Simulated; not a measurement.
# Au2Si2O7, a composed functional: a self-consistent calculation at fixed positions

Program: an electronic-structure code (development build), plane waves with its own PAW datasets. The cell is a known structure type with other elements put in, at an estimated volume. It was generated, and needn't be a real material.

## Input

Lengths are in Å, energies in eV and positions fractional. Keys for the starting density, mixing and convergence are left out.

```yaml
crystal:
  lattice:
    - [3.306, 4.313547, 0.0]
    - [3.306, -4.313547, 0.0]
    - [0.959858, 0.0, -4.469729]
  atoms:
    - { symbol: Au, position: [0.30687, 0.69313, 0.0] }
    - { symbol: Au, position: [0.69313, 0.30687, 0.0] }
    - { symbol: Si, position: [0.2189, 0.2189, 0.5875] }
    - { symbol: Si, position: [0.7811, 0.7811, 0.4125] }
    - { symbol: O, position: [0.0, 0.0, 0.5] }
    - { symbol: O, position: [0.3831, 0.3831, 0.2849] }
    - { symbol: O, position: [0.6169, 0.6169, 0.7151] }
    - { symbol: O, position: [0.3865, 0.0857, 0.7803] }
    - { symbol: O, position: [0.9143, 0.6135, 0.2197] }
    - { symbol: O, position: [0.6135, 0.9143, 0.2197] }
    - { symbol: O, position: [0.0857, 0.3865, 0.7803] }
kpoints:
  mp_grid: { grid: [4, 4, 4], shift: [0.5, 0.5, 0.0] }
magnetization:
  spin_polarized: false
scf:
  occupations: { method: fermi_dirac }
  lower_state_search: "off"
hamiltonian:
  pseudopotentials: { kind: paw }
  xc: { exchange: { rpbe: 0.52, slater: 0.48 }, correlation: pbe }
basis:
  ecutwfc: 420
```

## Result

- Free energy: -31092.7676 eV per cell, -2826.6152 eV per atom (its zero depends on the PAW datasets)
- Energy extrapolated to zero smearing: -31092.6818 eV per cell
- Valence electrons: 88
- k-points at the start of the run: 22
- Spin: not polarised

Electrons near each atom are the smooth valence density's integral over a sphere (radii in Å: Au 1.40, Si 1.40, O 0.95). The spheres may overlap, only waves up to 11 Å⁻¹ are summed, and the values aren't ionic charges.

| Atom | Electrons |
|---|---|
| Au 1 | 17.80 |
| Au 2 | 17.80 |
| Si 3 | 8.11 |
| Si 4 | 8.11 |
| O 5 | 6.01 |
| O 6 | 5.81 |
| O 7 | 5.81 |
| O 8 | 5.78 |
| O 9 | 5.78 |
| O 10 | 5.78 |
| O 11 | 5.78 |

Long-wave Fourier components of the smooth valence density, as its integral over the cell times exp(-iG·r), in electrons:

| h k l | d, Å | Re | Im |
|---|---|---|---|
| 0 1 0 | 5.173 | -11.6 | 0.00 |
| 1 0 0 | 5.173 | -11.6 | 0.00 |
| 0 0 1 | 4.470 | 22.6 | 0.00 |
| 1 -1 0 | 4.314 | -9.06 | 0.00 |
| 0 1 1 | 3.704 | -6.68 | 0.00 |
| 1 0 1 | 3.704 | -6.68 | 0.00 |
| 1 1 0 | 3.232 | 9.71 | 0.00 |
| 0 1 -1 | 3.132 | -17.2 | 0.00 |
| 1 0 -1 | 3.132 | -17.2 | 0.00 |
| 1 -1 1 | 3.104 | -27.3 | 0.00 |
| 1 -1 -1 | 3.104 | -27.3 | 0.00 |
| 1 1 1 | 2.927 | 27.9 | 0.00 |
| 1 -2 0 | 2.627 | 15.0 | 0.00 |
| 2 -1 0 | 2.627 | 15.0 | 0.00 |

This state isn't known to be the ground state.
